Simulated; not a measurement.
# Ir4Lu4Si4, PBE: a self-consistent calculation at fixed positions

Program: an electronic-structure code (development build), plane waves with its own PAW datasets. The cell is a known structure type with other elements put in, then strained and with its atoms displaced. It was generated, and needn't be a real material.

## Input

Lengths are in Å, energies in eV and positions fractional. Keys for the starting density, mixing and convergence are left out.

```yaml
crystal:
  lattice:
    - [6.760748, -0.070348, 0.032609]
    - [-0.04359, 4.248835, 0.068154]
    - [0.035894, 0.12107, 7.085962]
  atoms:
    - { symbol: Ir, position: [0.164293, 0.230559, 0.521876] }
    - { symbol: Ir, position: [0.349232, 0.754551, 0.083181] }
    - { symbol: Ir, position: [0.618899, 0.321595, 0.966366] }
    - { symbol: Ir, position: [0.784531, 0.800708, 0.447892] }
    - { symbol: Lu, position: [0.540119, 0.270774, 0.322328] }
    - { symbol: Lu, position: [0.011237, 0.738191, 0.834944] }
    - { symbol: Lu, position: [0.041594, 0.279566, 0.159964] }
    - { symbol: Lu, position: [0.462442, 0.784808, 0.670785] }
    - { symbol: Si, position: [0.753023, 0.247416, 0.605846] }
    - { symbol: Si, position: [0.743514, 0.767181, 0.110371] }
    - { symbol: Si, position: [0.283386, 0.316529, 0.872403] }
    - { symbol: Si, position: [0.260977, 0.781892, 0.392928] }
kpoints:
  mp_grid: { grid: [3, 4, 3], shift: [0.0, 0.5, 0.5] }
magnetization:
  spin_polarized: false
scf:
  occupations: { method: cold, width: 0.0185 }
  lower_state_search: "off"
hamiltonian:
  pseudopotentials: { kind: paw }
  xc: pbe
basis:
  ecutwfc: 420
```

## Result

- Free energy: -109221.3114 eV per cell, -9101.7759 eV per atom (its zero depends on the PAW datasets)
- Energy extrapolated to zero smearing: -109221.3115 eV per cell
- Valence electrons: 184
- k-points at the start of the run: 18
- Spin: not polarised

Electrons near each atom are the smooth valence density's integral over a sphere (radii in Å: Ir 1.40, Lu 1.40, Si 1.40). The spheres may overlap, only waves up to 11 Å⁻¹ are summed, and the values aren't ionic charges.

| Atom | Electrons |
|---|---|
| Ir 1 | 16.17 |
| Ir 2 | 16.24 |
| Ir 3 | 16.24 |
| Ir 4 | 16.26 |
| Lu 5 | 23.38 |
| Lu 6 | 23.06 |
| Lu 7 | 23.11 |
| Lu 8 | 23.29 |
| Si 9 | 3.81 |
| Si 10 | 3.87 |
| Si 11 | 3.94 |
| Si 12 | 4.19 |

Long-wave Fourier components of the smooth valence density, as its integral over the cell times exp(-iG·r), in electrons:

| h k l | d, Å | Re | Im |
|---|---|---|---|
| 0 0 1 | 7.083 | 1.16 | -7.17 |
| 1 0 0 | 6.759 | -9.45 | -7.32 |
| 1 0 1 | 4.916 | 18.2 | -2.03 |
| 1 0 -1 | 4.865 | 9.33 | -8.03 |
| 0 1 0 | 4.246 | -3.30 | 0.81 |
| 0 1 1 | 3.697 | -62.1 | 4.66 |
| 1 -1 0 | 3.630 | -2.73 | 0.10 |
| 0 1 -1 | 3.590 | 34.0 | -4.43 |
| 1 1 0 | 3.562 | 0.29 | -2.82 |
| 0 0 2 | 3.541 | -1.28 | -2.76 |
| 2 0 0 | 3.380 | 42.6 | -17.3 |
| 1 -1 -1 | 3.261 | -27.3 | -2.50 |
| 1 1 1 | 3.226 | 22.6 | 2.62 |
| 1 -1 1 | 3.201 | -17.4 | -15.5 |

This state isn't known to be the ground state.
